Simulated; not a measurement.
# Be4Ni8, a composed functional: a self-consistent calculation at fixed positions

Program: an electronic-structure code (development build), plane waves with its own PAW datasets. The cell is a known structure type with other elements put in, then strained and with its atoms displaced. It was generated, and needn't be a real material.

## Input

Lengths are in Å, energies in eV and positions fractional. Keys for the starting density, mixing and convergence are left out.

```yaml
crystal:
  lattice:
    - [4.108556, 0.045672, 0.048403]
    - [-2.014725, 3.613105, -0.0178]
    - [0.080439, 0.012284, 6.872217]
  atoms:
    - { symbol: Be, position: [0.312255, 0.647964, 0.56623] }
    - { symbol: Be, position: [0.662865, 0.320267, 0.069636] }
    - { symbol: Be, position: [0.344317, 0.66924, 0.912952] }
    - { symbol: Be, position: [0.645092, 0.330607, 0.428656] }
    - { symbol: Ni, position: [0.999564, 0.004626, 0.511438] }
    - { symbol: Ni, position: [0.974074, 0.967724, 0.0149] }
    - { symbol: Ni, position: [0.167391, 0.344565, 0.254864] }
    - { symbol: Ni, position: [0.830613, 0.162037, 0.755508] }
    - { symbol: Ni, position: [0.668513, 0.845196, 0.239985] }
    - { symbol: Ni, position: [0.832352, 0.657866, 0.773587] }
    - { symbol: Ni, position: [0.198321, 0.832424, 0.243276] }
    - { symbol: Ni, position: [0.340004, 0.156047, 0.726762] }
kpoints:
  mp_grid: { grid: [5, 5, 3], shift: [0.0, 0.5, 0.0] }
magnetization:
  spin_polarized: false
scf:
  occupations: { method: fermi_dirac }
  lower_state_search: "off"
hamiltonian:
  pseudopotentials: { kind: paw }
  xc: { exchange: pbe, correlation: lyp }
basis:
  ecutwfc: 420
```

## Result

- Free energy: -47079.6642 eV per cell, -3923.3053 eV per atom (its zero depends on the PAW datasets)
- Energy extrapolated to zero smearing: -47079.5150 eV per cell
- Valence electrons: 152
- k-points at the start of the run: 38
- Spin: not polarised

Electrons near each atom are the smooth valence density's integral over a sphere (radii in Å: Be 1.31, Ni 1.38). The spheres may overlap, only waves up to 11 Å⁻¹ are summed, and the values aren't ionic charges.

| Atom | Electrons |
|---|---|
| Be 1 | 2.25 |
| Be 2 | 2.27 |
| Be 3 | 2.29 |
| Be 4 | 2.21 |
| Ni 5 | 19.26 |
| Ni 6 | 19.62 |
| Ni 7 | 19.31 |
| Ni 8 | 19.56 |
| Ni 9 | 19.86 |
| Ni 10 | 19.39 |
| Ni 11 | 19.64 |
| Ni 12 | 19.45 |

Long-wave Fourier components of the smooth valence density, as its integral over the cell times exp(-iG·r), in electrons:

| h k l | d, Å | Re | Im |
|---|---|---|---|
| 0 0 1 | 6.871 | 1.77 | -0.57 |
| 0 1 0 | 3.635 | 42.8 | 2.77 |
| 1 0 0 | 3.610 | 38.8 | 1.66 |
| 1 -1 0 | 3.543 | 36.3 | 1.54 |
| 0 0 2 | 3.435 | -54.9 | -5.72 |
| 1 0 1 | 3.225 | -23.1 | 8.39 |
| 0 1 1 | 3.217 | 22.1 | 8.04 |
| 0 1 -1 | 3.209 | -24.4 | 7.71 |
| 1 -1 1 | 3.173 | 25.9 | 1.08 |
| 1 0 -1 | 3.167 | 26.2 | 5.52 |
| 1 -1 -1 | 3.125 | -26.5 | -2.19 |
| 1 0 2 | 2.517 | 8.84 | 3.43 |
| 0 1 2 | 2.501 | 8.92 | -7.52 |
| 0 1 -2 | 2.493 | 13.1 | 11.2 |

This state isn't known to be the ground state.
